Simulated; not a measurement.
# Mn2As2, PBE +U: a self-consistent calculation at fixed positions

Program: an electronic-structure code (development build), plane waves with its own PAW datasets. The cell is a known structure type with other elements put in, at an estimated volume. It was generated, and needn't be a real material.

## Input

Lengths are in Å, energies in eV and positions fractional. Keys for the starting density, mixing and convergence are left out.

```yaml
crystal:
  lattice:
    - [2.77796295, 2.77796295, 0.0]
    - [-2.77796295, 2.77796295, 0.0]
    - [0.0, 0.0, 5.5559259]
  atoms:
    - { symbol: Mn, position: [0.0, 0.0, 0.0], spin: 4.0 }
    - { symbol: Mn, position: [0.5, 0.5, 0.5], spin: -4.0 }
    - { symbol: As, position: [0.5, 0.0, 0.25] }
    - { symbol: As, position: [0.0, 0.5, 0.75] }
kpoints:
  mp_grid: { grid: [5, 5, 3], shift: [0.5, 0.5, 0.0] }
magnetization:
  spin_polarized: true
scf:
  occupations: { method: fermi_dirac, width: 0.0196 }
hamiltonian:
  pseudopotentials: { kind: paw }
  xc: pbe
  hubbard:
    projectors: all-electron-ortho-atomic
    sites: [{ species: Mn, l: d, u_eff: 2.5 }]
basis:
  ecutwfc: 420
```

## Result

- Free energy: -17507.0639 eV per cell, -4376.7660 eV per atom (its zero depends on the PAW datasets)
- Energy extrapolated to zero smearing: -17507.0632 eV per cell
- Valence electrons: 60
- k-points at the start of the run: 12
- Spin: collinear
- Total spin moment of the cell: about -8.0 μB

Electrons near each atom are the smooth valence density's integral over a sphere (radii in Å: Mn 1.40, As 1.40). The spheres may overlap, only waves up to 11 Å⁻¹ are summed, and the values aren't ionic charges. The spin moments are the program's own, from other spheres that don't overlap.

| Atom | Electrons | Spin moment, μB |
|---|---|---|
| Mn 1 | 14.33 | -3.87 |
| Mn 2 | 14.33 | -3.87 |
| As 3 | 14.33 | 0.21 |
| As 4 | 14.33 | 0.21 |

Long-wave Fourier components of the smooth valence density, as its integral over the cell times exp(-iG·r), in electrons:

| h k l | d, Å | Re | Im |
|---|---|---|---|
| 0 1 1 | 3.208 | 21.4 | -21.1 |
| 0 1 -1 | 3.208 | 21.4 | 21.1 |
| 1 0 1 | 3.208 | 21.4 | 21.1 |
| 1 0 -1 | 3.208 | 21.4 | -21.1 |
| 0 0 2 | 2.778 | 0.55 | 0.00 |
| 1 1 0 | 2.778 | 0.56 | 0.00 |
| 1 -1 0 | 2.778 | 0.56 | 0.00 |
| 0 2 0 | 1.964 | 28.8 | 0.00 |
| 1 1 2 | 1.964 | 28.8 | 0.00 |
| 1 1 -2 | 1.964 | 28.8 | 0.00 |
| 1 -1 2 | 1.964 | 28.8 | 0.00 |
| 1 -1 -2 | 1.964 | 28.8 | 0.00 |
| 2 0 0 | 1.964 | 28.8 | 0.00 |
| 0 1 3 | 1.675 | 12.2 | 11.6 |

This state isn't known to be the ground state.
